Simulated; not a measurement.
# La2S2F2, a composed functional: a self-consistent calculation at fixed positions

Program: an electronic-structure code (development build), plane waves with its own PAW datasets. The cell is strained, with displaced atoms. It was generated, and needn't be a real material.

## Input

Lengths are in Å, energies in eV and positions fractional. Keys for the starting density, mixing and convergence are left out.

```yaml
crystal:
  lattice:
    - [4.276966, 0.085707, 0.038081]
    - [0.085707, 4.024171, -0.075407]
    - [0.065958, -0.13061, 7.185394]
  atoms:
    - { symbol: La, position: [0.182311, 0.23843, 0.238703] }
    - { symbol: La, position: [0.76492, 0.710047, 0.773152] }
    - { symbol: S, position: [0.273443, 0.193947, 0.645862] }
    - { symbol: S, position: [0.728881, 0.740893, 0.362219] }
    - { symbol: F, position: [0.844826, 0.275504, 0.038128] }
    - { symbol: F, position: [0.217081, 0.780152, 0.949728] }
kpoints:
  mp_grid: { grid: [3, 3, 2], shift: [0, 0, 0] }
magnetization:
  spin_polarized: false
scf:
  occupations: { method: fermi_dirac }
hamiltonian:
  pseudopotentials: { kind: paw }
  xc:
    exchange: pbe
    correlation: pbe
    exx: { coeff: 0.217, omega: 0.29 }
basis:
  ecutwfc: 420
```

## Result

The hybrid ran on the mesh above. Its free energy and density were then corrected to a 4×5×3 mesh, by adding the change that a PBE run showed between the two meshes.

- Free energy: -15941.3508 eV per cell, -2656.8918 eV per atom (its zero depends on the PAW datasets)
- Valence electrons: 48
- k-points at the start of the run: 10
- Spin: not polarised

Electrons near each atom are the smooth valence density's integral over a sphere (radii in Å: La 1.40, S 1.32, F 0.96). The spheres may overlap, only waves up to 11 Å⁻¹ are summed, and the values aren't ionic charges.

| Atom | Electrons |
|---|---|
| La 1 | 8.20 |
| La 2 | 8.04 |
| S 3 | 5.37 |
| S 4 | 5.38 |
| F 5 | 6.81 |
| F 6 | 6.75 |

Long-wave Fourier components of the smooth valence density, as its integral over the cell times exp(-iG·r), in electrons:

| h k l | d, Å | Re | Im |
|---|---|---|---|
| 0 0 1 | 7.181 | 8.07 | 0.60 |
| 1 0 0 | 4.274 | 6.90 | -0.49 |
| 0 1 0 | 4.020 | 0.27 | 0.03 |
| 1 0 1 | 3.704 | 3.96 | -2.73 |
| 1 0 -1 | 3.642 | 6.68 | 1.66 |
| 0 0 2 | 3.590 | -1.51 | 1.62 |
| 0 1 -1 | 3.565 | 7.33 | -0.08 |
| 0 1 1 | 3.453 | -8.29 | 0.04 |
| 1 1 0 | 2.991 | -3.19 | -7.27 |
| 1 -1 0 | 2.869 | 1.75 | -0.79 |
| 1 0 2 | 2.775 | 1.17 | -1.08 |
| 1 1 -1 | 2.775 | 12.9 | -3.47 |
| 1 1 1 | 2.747 | 8.85 | -2.77 |
| 0 1 -2 | 2.729 | 11.4 | 0.17 |

This state isn't known to be the ground state.
